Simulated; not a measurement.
# Hg2I4, PBE: a self-consistent calculation at fixed positions

Program: an electronic-structure code (development build), plane waves with its own PAW datasets. The cell is strained, with displaced atoms. It was generated, and needn't be a real material.

## Input

Lengths are in Å, energies in eV and positions fractional. Keys for the starting density, mixing and convergence are left out.

```yaml
crystal:
  lattice:
    - [4.288553, 0.004255, 0.024088]
    - [0.004255, 4.225486, -0.013068]
    - [0.068333, -0.03707, 11.851774]
  atoms:
    - { symbol: Hg, position: [0.989099, 0.96654, 0.996696] }
    - { symbol: Hg, position: [0.485525, 0.503851, 0.491842] }
    - { symbol: I, position: [0.997025, 0.475665, 0.137843] }
    - { symbol: I, position: [0.01624, 0.523725, 0.65374] }
    - { symbol: I, position: [0.561168, 0.993318, 0.355918] }
    - { symbol: I, position: [0.541877, 0.955338, 0.846384] }
kpoints:
  mp_grid: { grid: [4, 4, 2], shift: [0.5, 0.0, 0.5] }
magnetization:
  spin_polarized: false
scf:
  occupations: { method: fermi_dirac }
  lower_state_search: "off"
hamiltonian:
  pseudopotentials: { kind: paw }
  xc: pbe
basis:
  ecutwfc: 420
```

## Result

- Free energy: -57679.5532 eV per cell, -9613.2589 eV per atom (its zero depends on the PAW datasets)
- Energy extrapolated to zero smearing: -57679.5531 eV per cell
- Valence electrons: 108
- k-points at the start of the run: 16
- Spin: not polarised

Electrons near each atom are the smooth valence density's integral over a sphere (radii in Å: Hg 1.40, I 1.40). The spheres may overlap, only waves up to 11 Å⁻¹ are summed, and the values aren't ionic charges.

| Atom | Electrons |
|---|---|
| Hg 1 | 18.66 |
| Hg 2 | 18.62 |
| I 3 | 15.14 |
| I 4 | 15.07 |
| I 5 | 15.14 |
| I 6 | 15.11 |

Long-wave Fourier components of the smooth valence density, as the integral over the cell of the density times exp(-iG·r), in electrons:

| h k l | d, Å | Re | Im |
|---|---|---|---|
| 0 0 1 | 11.851 | 0.53 | 1.02 |
| 0 0 2 | 5.926 | 18.7 | 2.25 |
| 1 0 0 | 4.288 | 1.34 | 6.72 |
| 0 1 0 | 4.225 | -0.57 | 7.59 |
| 1 0 1 | 4.047 | 33.4 | 3.26 |
| 1 0 -1 | 4.018 | 29.1 | 1.26 |
| 0 1 -1 | 3.988 | 33.1 | 1.75 |
| 0 1 1 | 3.972 | 22.3 | 2.50 |
| 0 0 3 | 3.950 | 0.83 | -6.79 |
| 1 0 2 | 3.493 | -7.06 | -45.1 |
| 1 0 -2 | 3.455 | 8.26 | 41.0 |
| 0 1 -2 | 3.450 | 2.67 | -40.0 |
| 0 1 2 | 3.430 | -4.65 | 43.2 |
| 1 1 0 | 3.013 | -14.9 | 8.31 |

This state isn't known to be the ground state.
